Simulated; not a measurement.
# La2Cu2O2P2, PBE with spin-orbit coupling: a self-consistent calculation at fixed positions

Program: an electronic-structure code (development build), plane waves with its own PAW datasets. The cell is a known structure type with other elements put in, at an estimated volume. It was generated, and needn't be a real material.

## Input

Lengths are in Å, energies in eV and positions fractional. Keys for the starting density, mixing and convergence are left out.

```yaml
crystal:
  lattice:
    - [4.067705, 0.0, 0.0]
    - [0.0, 4.067705, 0.0]
    - [0.0, 0.0, 8.143252]
  atoms:
    - { symbol: La, position: [0.25, 0.25, 0.1531] }
    - { symbol: La, position: [0.75, 0.75, 0.8469] }
    - { symbol: Cu, position: [0.75, 0.25, 0.5], spin: 1, spin_axis: [0.0, 0.0, 1.0] }
    - { symbol: Cu, position: [0.25, 0.75, 0.5], spin: 1, spin_axis: [0.0, 0.0, 1.0] }
    - { symbol: O, position: [0.75, 0.25, 0.0] }
    - { symbol: O, position: [0.25, 0.75, 0.0] }
    - { symbol: P, position: [0.25, 0.25, 0.626] }
    - { symbol: P, position: [0.75, 0.75, 0.374] }
kpoints:
  mp_grid: { grid: [5, 5, 3], shift: [0.5, 0.5, 0.5] }
magnetization:
  noncollinear: true
  spin_orbit: true
scf:
  occupations: { method: fermi_dirac }
hamiltonian:
  pseudopotentials: { kind: paw_fr }
  xc: pbe
basis:
  ecutwfc: 420
```

## Result

- Free energy: -28417.2818 eV per cell, -3552.1602 eV per atom (its zero depends on the PAW datasets)
- Energy extrapolated to zero smearing: -28417.2298 eV per cell
- Valence electrons: 82
- k-points at the start of the run: 12
- Spin: spinor wavefunctions, with every site's spin moment under 0.01 μB

Electrons near each atom are the smooth valence density's integral over a sphere (radii in Å: La 1.40, Cu 1.40, O 0.95, P 1.39). The spheres may overlap, only waves up to 11 Å⁻¹ are summed, and the values aren't ionic charges.

| Atom | Electrons |
|---|---|
| La 1 | 8.25 |
| La 2 | 8.25 |
| Cu 3 | 18.97 |
| Cu 4 | 18.97 |
| O 5 | 5.69 |
| O 6 | 5.69 |
| P 7 | 4.70 |
| P 8 | 4.70 |

Long-wave Fourier components of the smooth valence density, as its integral over the cell times exp(-iG·r), in electrons:

| h k l | d, Å | Re | Im |
|---|---|---|---|
| 0 0 1 | 8.143 | -20.2 | 0.00 |
| 0 0 2 | 4.072 | 38.7 | 0.00 |
| 0 1 1 | 3.639 | -5.14 | 0.00 |
| 0 1 -1 | 3.639 | 5.14 | 0.00 |
| 1 0 1 | 3.639 | -5.14 | 0.00 |
| 1 0 -1 | 3.639 | 5.14 | 0.00 |
| 0 1 2 | 2.878 | -10.3 | 0.00 |
| 0 1 -2 | 2.878 | 10.3 | 0.00 |
| 1 0 2 | 2.878 | -10.3 | 0.00 |
| 1 0 -2 | 2.878 | 10.3 | 0.00 |
| 1 1 0 | 2.876 | 26.6 | 0.00 |
| 1 -1 0 | 2.876 | -26.6 | 0.00 |
| 0 0 3 | 2.714 | -23.6 | 0.00 |
| 1 1 1 | 2.712 | -21.1 | 0.00 |

This state isn't known to be the ground state.
